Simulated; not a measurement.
# Pr2Si4Os4, PBE: a self-consistent calculation at fixed positions

Program: an electronic-structure code (development build), plane waves with its own PAW datasets. The cell is strained, with displaced atoms. It was generated, and needn't be a real material.

## Input

Lengths are in Å, energies in eV and positions fractional. Keys for the starting density, mixing and convergence are left out.

```yaml
crystal:
  lattice:
    - [-2.115755, 6.239636, 5.007711]
    - [4.207152, 0.008053, -0.020423]
    - [2.131861, 2.097891, -5.023679]
  atoms:
    - { symbol: Pr, position: [0.99145, 0.997257, 0.993631] }
    - { symbol: Pr, position: [0.490102, 0.980286, 0.498345] }
    - { symbol: Si, position: [0.173567, 0.388102, 0.440461] }
    - { symbol: Si, position: [0.700257, 0.413377, 0.949633] }
    - { symbol: Si, position: [0.332897, 0.682413, 0.047613] }
    - { symbol: Si, position: [0.805677, 0.664398, 0.544332] }
    - { symbol: Os, position: [0.385809, 0.229387, 0.844629] }
    - { symbol: Os, position: [0.881809, 0.269147, 0.39261] }
    - { symbol: Os, position: [0.125507, 0.698149, 0.630327] }
    - { symbol: Os, position: [0.61094, 0.689667, 0.131864] }
kpoints:
  mp_grid: { grid: [3, 5, 4], shift: [0.0, 0.5, 0.0] }
magnetization:
  spin_polarized: false
scf:
  occupations: { method: fermi_dirac }
  lower_state_search: "off"
hamiltonian:
  pseudopotentials: { kind: paw }
  xc: pbe
basis:
  ecutwfc: 420
```

## Result

- Free energy: -61954.1417 eV per cell, -6195.4142 eV per atom (its zero depends on the PAW datasets)
- Energy extrapolated to zero smearing: -61953.7627 eV per cell
- Valence electrons: 106
- k-points at the start of the run: 31
- Spin: not polarised

Electrons near each atom are the smooth valence density's integral over a sphere (radii in Å: Pr 1.40, Si 1.40, Os 1.40). The spheres may overlap, only waves up to 11 Å⁻¹ are summed, and the values aren't ionic charges.

| Atom | Electrons |
|---|---|
| Pr 1 | 10.41 |
| Pr 2 | 10.44 |
| Si 3 | 4.29 |
| Si 4 | 4.02 |
| Si 5 | 4.36 |
| Si 6 | 4.00 |
| Os 7 | 15.14 |
| Os 8 | 15.18 |
| Os 9 | 15.13 |
| Os 10 | 15.26 |

Long-wave Fourier components of the smooth valence density, as the integral over the cell of the density times exp(-iG·r), in electrons:

| h k l | d, Å | Re | Im |
|---|---|---|---|
| 1 0 0 | 7.687 | -1.17 | -0.36 |
| 0 0 1 | 5.222 | -2.99 | 2.71 |
| 1 0 -1 | 5.009 | -33.7 | 1.01 |
| 1 -1 -1 | 3.892 | 14.0 | -1.35 |
| 0 1 0 | 3.865 | 2.56 | 1.01 |
| 1 0 1 | 3.854 | 9.64 | 1.44 |
| 2 0 0 | 3.844 | 14.5 | 1.98 |
| 0 1 1 | 3.704 | 3.61 | 4.42 |
| 1 -1 0 | 3.682 | -2.39 | -0.82 |
| 2 0 -1 | 3.607 | 3.66 | -0.79 |
| 2 -1 -1 | 3.280 | 5.65 | 2.22 |
| 1 1 0 | 3.263 | -0.47 | -3.57 |
| 1 1 1 | 2.967 | -19.4 | -5.56 |
| 2 -1 0 | 2.955 | -20.0 | 8.30 |

This state isn't known to be the ground state. Spin polarisation was switched off, and a magnetic state may lie much lower.
